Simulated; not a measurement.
# Pb8Pr4, a composed functional: a self-consistent calculation at fixed positions

Program: an electronic-structure code (development build), plane waves with its own PAW datasets. The cell is a known structure type with other elements put in, at an estimated volume. It was generated, and needn't be a real material.

## Input

Lengths are in Å, energies in eV and positions fractional. Keys for the starting density, mixing and convergence are left out.

```yaml
crystal:
  lattice:
    - [6.55993606, 0.0, 0.0]
    - [-3.27996803, 5.68107208, 0.0]
    - [0.0, 0.0, 10.59833561]
  atoms:
    - { symbol: Pb, position: [0.833, 0.666, 0.25] }
    - { symbol: Pb, position: [0.167, 0.833, 0.75] }
    - { symbol: Pb, position: [0.334, 0.167, 0.25] }
    - { symbol: Pb, position: [0.167, 0.334, 0.75] }
    - { symbol: Pb, position: [0.833, 0.167, 0.25] }
    - { symbol: Pb, position: [0.666, 0.833, 0.75] }
    - { symbol: Pr, position: [0.3333, 0.6667, 0.063] }
    - { symbol: Pr, position: [0.6666, 0.3333, 0.563] }
    - { symbol: Pr, position: [0.3333, 0.6667, 0.437] }
    - { symbol: Pr, position: [0.6667, 0.3334, 0.937] }
    - { symbol: Pb, position: [0.0, 0.0, 0.0] }
    - { symbol: Pb, position: [0.0, 0.0, 0.5] }
kpoints:
  mp_grid: { grid: [3, 3, 2], shift: [0.0, 0.0, 0.0] }
magnetization:
  spin_polarized: false
scf:
  occupations: { method: fermi_dirac }
  lower_state_search: "off"
hamiltonian:
  pseudopotentials: { kind: paw }
  xc: { exchange: { pbe: 0.52, b88: 0.48 }, correlation: pbe }
basis:
  ecutwfc: 420
```

## Result

- Free energy: -123206.8804 eV per cell, -10267.2400 eV per atom (its zero depends on the PAW datasets)
- Energy extrapolated to zero smearing: -123205.7037 eV per cell
- Valence electrons: 164
- k-points at the start of the run: 8
- Spin: not polarised

Electrons near each atom are the smooth valence density's integral over a sphere (radii in Å: Pb 1.40, Pr 1.40). The spheres may overlap, only waves up to 11 Å⁻¹ are summed, and the values aren't ionic charges.

| Atom | Electrons |
|---|---|
| Pb 1 | 12.05 |
| Pb 2 | 12.05 |
| Pb 3 | 12.05 |
| Pb 4 | 12.05 |
| Pb 5 | 12.05 |
| Pb 6 | 12.05 |
| Pr 7 | 10.34 |
| Pr 8 | 10.34 |
| Pr 9 | 10.34 |
| Pr 10 | 10.34 |
| Pb 11 | 12.04 |
| Pb 12 | 12.04 |

Long-wave Fourier components of the smooth valence density, as its integral over the cell times exp(-iG·r), in electrons:

| h k l | d, Å | Re | Im |
|---|---|---|---|
| 1 0 0 | 5.681 | 14.6 | 0.00 |
| 0 1 0 | 5.681 | 14.6 | 0.00 |
| 1 -1 0 | 5.681 | 14.6 | -0.01 |
| 0 0 2 | 5.299 | -18.1 | 0.00 |
| 1 0 1 | 5.007 | 6.74 | 0.00 |
| 1 0 -1 | 5.007 | -6.73 | 0.00 |
| 0 1 1 | 5.007 | -6.74 | 0.00 |
| 0 1 -1 | 5.007 | 6.73 | 0.00 |
| 1 -1 1 | 5.007 | -6.74 | 0.00 |
| 1 -1 -1 | 5.007 | 6.74 | 0.00 |
| 0 1 2 | 3.875 | -0.96 | 0.00 |
| 0 1 -2 | 3.875 | -0.96 | 0.00 |
| 1 0 2 | 3.875 | -0.96 | 0.00 |
| 1 0 -2 | 3.875 | -0.96 | 0.00 |

This state isn't known to be the ground state.
